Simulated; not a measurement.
# MnS, PBE0: a self-consistent calculation at fixed positions

Program: an electronic-structure code (development build), plane waves with its own PAW datasets. The cell is strained, with displaced atoms. It was generated, and needn't be a real material.

## Input

Lengths are in Å, energies in eV and positions fractional. Keys for the starting density, mixing and convergence are left out.

```yaml
crystal:
  lattice:
    - [-0.011951, 2.618259, 2.571522]
    - [2.710024, -0.036183, 2.595754]
    - [2.672562, 2.605029, 0.001279]
  atoms:
    - { symbol: Mn, position: [0.010872, 0.986986, 0.98827], spin: 4.5 }
    - { symbol: S, position: [0.488258, 0.506389, 0.499078] }
kpoints:
  mp_grid: { grid: [6, 6, 6], shift: [0, 0, 0] }
magnetization:
  spin_polarized: true
scf:
  occupations: { method: fermi_dirac }
hamiltonian:
  pseudopotentials: { kind: paw }
  xc: pbe0
basis:
  ecutwfc: 420
```

## Result

- Free energy: -4803.1981 eV per cell, -2401.5990 eV per atom (its zero depends on the PAW datasets)
- Energy extrapolated to zero smearing: -4803.1981 eV per cell
- Valence electrons: 21
- k-points at the start of the run: 112
- Spin: collinear
- Total spin moment of the cell: about 5.0 μB

Electrons near each atom are the smooth valence density's integral over a sphere (radii in Å: Mn 1.40, S 1.32). The spheres may overlap, only waves up to 11 Å⁻¹ are summed, and the values aren't ionic charges. The spin moments are the program's own, from other spheres that don't overlap.

| Atom | Electrons | Spin moment, μB |
|---|---|---|
| Mn 1 | 13.82 | 4.51 |
| S 2 | 5.46 | 0.14 |

Long-wave Fourier components of the smooth valence density, as its integral over the cell times exp(-iG·r), in electrons:

| h k l | d, Å | Re | Im |
|---|---|---|---|
| 0 1 0 | 3.080 | 7.60 | 0.98 |
| 1 0 0 | 3.042 | 7.61 | -0.93 |
| 1 1 1 | 3.025 | 7.58 | 0.80 |
| 0 0 1 | 3.024 | 7.59 | 0.75 |
| 0 1 1 | 2.697 | 11.7 | 1.42 |
| 1 0 1 | 2.629 | 11.5 | 0.21 |
| 1 1 0 | 2.583 | 11.3 | 0.19 |
| 1 -1 0 | 1.900 | 7.72 | -1.01 |
| 1 2 1 | 1.874 | 7.54 | 1.20 |
| 1 1 2 | 1.865 | 7.51 | 1.16 |
| 1 0 -1 | 1.857 | 7.47 | -0.96 |
| 0 1 -1 | 1.851 | 7.49 | 0.03 |
| 2 1 1 | 1.835 | 7.39 | 0.18 |
| 0 2 1 | 1.630 | 5.75 | 1.42 |

This state isn't known to be the ground state.
